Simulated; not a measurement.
# Cr2SO2, r2SCAN: a self-consistent calculation at fixed positions

Program: an electronic-structure code (development build), plane waves with its own PAW datasets. The cell is a known structure type with other elements put in, then strained and with its atoms displaced. It was generated, and needn't be a real material.

## Input

Lengths are in Å, energies in eV and positions fractional. Keys for the starting density, mixing and convergence are left out.

```yaml
crystal:
  lattice:
    - [1.74198, 3.063212, -0.032853]
    - [-1.735619, 3.059539, -0.019803]
    - [-0.02256, -0.052557, 6.009416]
  atoms:
    - { symbol: Cr, position: [0.321513, 0.345109, 0.303453] }
    - { symbol: Cr, position: [0.668183, 0.672108, 0.711044] }
    - { symbol: S, position: [0.007792, 0.996539, 0.001332] }
    - { symbol: O, position: [0.345991, 0.334486, 0.658577] }
    - { symbol: O, position: [0.660021, 0.669934, 0.374342] }
kpoints:
  mp_grid: { grid: [6, 6, 3], shift: [0.5, 0.5, 0.0] }
magnetization:
  spin_polarized: false
scf:
  occupations: { method: fermi_dirac, width: 0.0755 }
  lower_state_search: "off"
hamiltonian:
  pseudopotentials: { kind: paw }
  xc: r2scan
basis:
  ecutwfc: 500
```

## Result

- Free energy: -8806.9689 eV per cell, -1761.3938 eV per atom (its zero depends on the PAW datasets)
- Energy extrapolated to zero smearing: -8806.9035 eV per cell
- Valence electrons: 46
- k-points at the start of the run: 54
- Spin: not polarised

Electrons near each atom are the smooth valence density's integral over a sphere (radii in Å: Cr 1.40, S 1.32, O 0.95). The spheres may overlap, only waves up to 11 Å⁻¹ are summed, and the values aren't ionic charges.

| Atom | Electrons |
|---|---|
| Cr 1 | 13.26 |
| Cr 2 | 13.42 |
| S 3 | 5.30 |
| O 4 | 5.69 |
| O 5 | 5.69 |

Long-wave Fourier components of the smooth valence density, as its integral over the cell times exp(-iG·r), in electrons:

| h k l | d, Å | Re | Im |
|---|---|---|---|
| 0 0 1 | 6.009 | -9.10 | 1.00 |
| 1 1 0 | 3.061 | -11.2 | 0.28 |
| 1 0 0 | 3.026 | -11.0 | -0.32 |
| 0 1 0 | 3.021 | -11.5 | 0.64 |
| 0 0 2 | 3.004 | -14.6 | 1.77 |
| 1 1 -1 | 2.747 | -1.27 | 0.25 |
| 1 0 -1 | 2.719 | 16.6 | 1.03 |
| 1 1 1 | 2.709 | 15.5 | -0.74 |
| 0 1 -1 | 2.701 | 15.8 | -0.35 |
| 0 1 1 | 2.697 | -1.26 | 0.25 |
| 1 0 1 | 2.687 | -2.04 | -0.96 |
| 1 1 -2 | 2.163 | 9.03 | -0.01 |
| 1 0 -2 | 2.148 | 5.68 | 0.96 |
| 0 1 -2 | 2.132 | 6.60 | 1.22 |

This state isn't known to be the ground state.
